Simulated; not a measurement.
# Mo2O4, PBE: a self-consistent calculation at fixed positions

Program: an electronic-structure code (development build), plane waves with its own PAW datasets. The cell is strained, with displaced atoms. It was generated, and needn't be a real material.

## Input

Lengths are in Å, energies in eV and positions fractional. Keys for the starting density, mixing and convergence are left out.

```yaml
crystal:
  lattice:
    - [4.922446, -0.008846, 0.012108]
    - [-0.008846, 4.951634, -0.015237]
    - [0.007028, -0.008845, 2.876398]
  atoms:
    - { symbol: Mo, position: [0.000337, 0.996555, 0.012355], spin: 2, spin_axis: [0.00244, -0.00308, 0.99999] }
    - { symbol: Mo, position: [0.508992, 0.494151, 0.521865], spin: -2, spin_axis: [0.00244, -0.00308, 0.99999] }
    - { symbol: O, position: [0.303649, 0.310575, 0.996694] }
    - { symbol: O, position: [0.193895, 0.804605, 0.511896] }
    - { symbol: O, position: [0.684217, 0.69238, 0.993334] }
    - { symbol: O, position: [0.808114, 0.190932, 0.516243] }
kpoints:
  mp_grid: { grid: [4, 4, 6], shift: [0.0, 0.5, 0.0] }
magnetization:
  noncollinear: true
  spin_orbit: false
scf:
  occupations: { method: fermi_dirac, width: 0.1351 }
hamiltonian:
  pseudopotentials: { kind: paw }
  xc: pbe
basis:
  ecutwfc: 420
```

## Result

- Free energy: -12182.1549 eV per cell, -2030.3592 eV per atom (its zero depends on the PAW datasets)
- Energy extrapolated to zero smearing: -12182.0382 eV per cell
- Valence electrons: 52
- k-points at the start of the run: 48
- Spin: spinor wavefunctions
- Total spin moment of the cell: about (0.0, 0.0, 0.1) μB

Electrons near each atom are the smooth valence density's integral over a sphere (radii in Å: Mo 1.40, O 0.95). The spheres may overlap, only waves up to 11 Å⁻¹ are summed, and the values aren't ionic charges. The spin moments are the program's own, under a smooth weight round each atom that overlaps its neighbours', so an atom can show some of a neighbour's spin and they needn't add up to the total.

| Atom | Electrons | Spin moment (x, y, z), μB |
|---|---|---|
| Mo 1 | 13.19 | 0.00, 0.00, 0.40 |
| Mo 2 | 13.30 | 0.00, 0.00, -0.36 |
| O 3 | 5.76 | 0.00, 0.00, -0.04 |
| O 4 | 5.75 | 0.00, 0.00, 0.05 |
| O 5 | 5.79 | 0.00, 0.00, -0.04 |
| O 6 | 5.77 | 0.00, 0.00, 0.04 |

Long-wave Fourier components of the smooth valence density, as the integral over the cell of the density times exp(-iG·r), in electrons:

| h k l | d, Å | Re | Im |
|---|---|---|---|
| 0 1 0 | 4.952 | -0.13 | -0.08 |
| 1 0 0 | 4.922 | -0.14 | 0.39 |
| 1 -1 0 | 3.497 | 19.7 | -0.42 |
| 1 1 0 | 3.485 | 19.9 | -0.13 |
| 0 0 1 | 2.876 | 0.08 | 1.49 |
| 0 1 -1 | 2.494 | 6.67 | 1.51 |
| 1 0 1 | 2.489 | 6.44 | -1.62 |
| 0 1 1 | 2.481 | 6.73 | -0.83 |
| 1 0 -1 | 2.478 | 6.84 | 0.73 |
| 0 2 0 | 2.476 | 0.80 | 0.67 |
| 2 0 0 | 2.461 | 0.82 | -1.08 |
| 1 -1 1 | 2.230 | 12.1 | 0.69 |
| 1 1 -1 | 2.219 | -11.9 | -0.74 |
| 1 1 1 | 2.217 | -11.7 | 0.76 |

This state isn't known to be the ground state.
